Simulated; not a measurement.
# Sn2V2Fe4, a composed functional: a self-consistent calculation at fixed positions

Program: an electronic-structure code (development build), plane waves with its own PAW datasets. The cell is disordered. It was generated, and needn't be a real material.

## Input

Lengths are in Å, energies in eV and positions fractional. Keys for the starting density, mixing and convergence are left out.

```yaml
crystal:
  lattice:
    - [4.349144, -0.211127, -0.0328]
    - [0.437827, 4.756257, -0.48549]
    - [0.319049, 0.320632, 5.102115]
  atoms:
    - { symbol: Sn, position: [0.561538, 0.225805, 0.254497] }
    - { symbol: Sn, position: [0.730679, 0.372853, 0.726976] }
    - { symbol: V, position: [0.230797, 0.191134, 0.876972] }
    - { symbol: V, position: [0.06341, 0.075296, 0.415207] }
    - { symbol: Fe, position: [0.922953, 0.548662, 0.142245] }
    - { symbol: Fe, position: [0.637702, 0.77536, 0.489018] }
    - { symbol: Fe, position: [0.324344, 0.687412, 0.876567] }
    - { symbol: Fe, position: [0.767306, 0.928237, 0.907017] }
kpoints:
  mp_grid: { grid: [4, 4, 4], shift: [0.0, 0.5, 0.0] }
magnetization:
  spin_polarized: false
scf:
  occupations: { method: fermi_dirac, width: 0.0677 }
  lower_state_search: "off"
hamiltonian:
  pseudopotentials: { kind: paw }
  xc: { exchange: slater, correlation: lda }
basis:
  ecutwfc: 420
```

## Result

- Free energy: -35152.5990 eV per cell, -4394.0749 eV per atom (its zero depends on the PAW datasets)
- Energy extrapolated to zero smearing: -35152.4945 eV per cell
- Valence electrons: 118
- k-points at the start of the run: 32
- Spin: not polarised

Electrons near each atom are the smooth valence density's integral over a sphere (radii in Å: Sn 1.40, V 1.40, Fe 1.40). The spheres may overlap, only waves up to 11 Å⁻¹ are summed, and the values aren't ionic charges.

| Atom | Electrons |
|---|---|
| Sn 1 | 13.11 |
| Sn 2 | 13.24 |
| V 3 | 12.91 |
| V 4 | 12.59 |
| Fe 5 | 16.33 |
| Fe 6 | 16.18 |
| Fe 7 | 16.19 |
| Fe 8 | 16.51 |

Long-wave Fourier components of the smooth valence density, as the integral over the cell of the density times exp(-iG·r), in electrons:

| h k l | d, Å | Re | Im |
|---|---|---|---|
| 0 0 1 | 5.112 | 13.1 | 7.70 |
| 0 1 0 | 4.793 | 3.57 | 3.09 |
| 1 0 0 | 4.344 | -1.59 | 18.1 |
| 0 1 -1 | 3.560 | -1.33 | -0.87 |
| 0 1 1 | 3.437 | -13.1 | 3.78 |
| 1 0 1 | 3.401 | 10.9 | -15.5 |
| 1 1 0 | 3.295 | -7.33 | -5.73 |
| 1 0 -1 | 3.227 | 0.70 | -0.79 |
| 1 -1 0 | 3.148 | 5.25 | 4.22 |
| 1 1 1 | 2.790 | 1.47 | 27.0 |
| 1 -1 1 | 2.758 | -28.0 | 3.86 |
| 1 1 -1 | 2.749 | -7.34 | 3.91 |
| 1 -1 -1 | 2.610 | 2.67 | -4.51 |
| 0 0 2 | 2.556 | 2.33 | 23.3 |

This state isn't known to be the ground state. Spin polarisation was switched off, and a magnetic state may lie much lower.
